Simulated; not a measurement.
# Y4C4I4, PBE: a self-consistent calculation at fixed positions

Program: an electronic-structure code (development build), plane waves with its own PAW datasets. The cell is strained, with displaced atoms. It was generated, and needn't be a real material.

## Input

Lengths are in Å, energies in eV and positions fractional. Keys for the starting density, mixing and convergence are left out.

```yaml
crystal:
  lattice:
    - [3.736162, 5.926275, -0.1045]
    - [3.566218, -1.870305, 0.04562]
    - [-3.130077, -1.814207, -10.599765]
  atoms:
    - { symbol: "Y", position: [0.005257, 0.1567, 0.874408] }
    - { symbol: "Y", position: [0.501797, 0.647635, 0.862062] }
    - { symbol: "Y", position: [0.490985, 0.337506, 0.146011] }
    - { symbol: "Y", position: [0.974529, 0.871352, 0.125184] }
    - { symbol: C, position: [0.207539, 0.59639, 0.959931] }
    - { symbol: C, position: [0.692825, 0.12563, 0.969688] }
    - { symbol: C, position: [0.306482, 0.8823, 0.026436] }
    - { symbol: C, position: [0.796698, 0.380771, 0.033761] }
    - { symbol: I, position: [0.730482, 0.898089, 0.327164] }
    - { symbol: I, position: [0.251187, 0.396041, 0.339626] }
    - { symbol: I, position: [0.740914, 0.564163, 0.663888] }
    - { symbol: I, position: [0.242348, 0.123701, 0.659991] }
kpoints:
  mp_grid: { grid: [3, 5, 2], shift: [0.0, 0.5, 0.0] }
magnetization:
  spin_polarized: false
scf:
  occupations: { method: fermi_dirac }
  lower_state_search: "off"
hamiltonian:
  pseudopotentials: { kind: paw }
  xc: pbe
basis:
  ecutwfc: 420
```

## Result

- Free energy: -46459.8678 eV per cell, -3871.6556 eV per atom (its zero depends on the PAW datasets)
- Energy extrapolated to zero smearing: -46459.8101 eV per cell
- Valence electrons: 128
- k-points at the start of the run: 16
- Spin: not polarised

Electrons near each atom are the smooth valence density's integral over a sphere (radii in Å: Y 1.40, C 1.06, I 1.40). The spheres may overlap, only waves up to 11 Å⁻¹ are summed, and the values aren't ionic charges.

| Atom | Electrons |
|---|---|
| Y 1 | 8.94 |
| Y 2 | 8.88 |
| Y 3 | 8.92 |
| Y 4 | 8.92 |
| C 5 | 4.10 |
| C 6 | 4.28 |
| C 7 | 4.10 |
| C 8 | 4.30 |
| I 9 | 15.18 |
| I 10 | 15.13 |
| I 11 | 15.14 |
| I 12 | 15.14 |

Long-wave Fourier components of the smooth valence density, as its integral over the cell times exp(-iG·r), in electrons:

| h k l | d, Å | Re | Im |
|---|---|---|---|
| 0 0 1 | 10.624 | 8.93 | -0.51 |
| 1 0 0 | 6.739 | -2.73 | 0.55 |
| 1 0 -1 | 6.518 | 0.33 | -0.01 |
| 0 0 2 | 5.312 | -17.7 | -0.33 |
| 1 0 1 | 5.115 | 2.89 | 3.60 |
| 1 0 -2 | 4.835 | 1.26 | -0.77 |
| 0 1 0 | 3.957 | -1.96 | -5.52 |
| 0 1 -1 | 3.931 | 0.68 | 5.57 |
| 1 0 2 | 3.724 | 5.39 | -3.23 |
| 1 1 -1 | 3.602 | -19.1 | -2.01 |
| 0 0 3 | 3.542 | 35.1 | 3.27 |
| 1 0 -3 | 3.541 | 0.61 | 0.79 |
| 0 1 1 | 3.520 | 4.30 | -1.95 |
| 2 0 -1 | 3.487 | 27.2 | 3.96 |

This state isn't known to be the ground state.
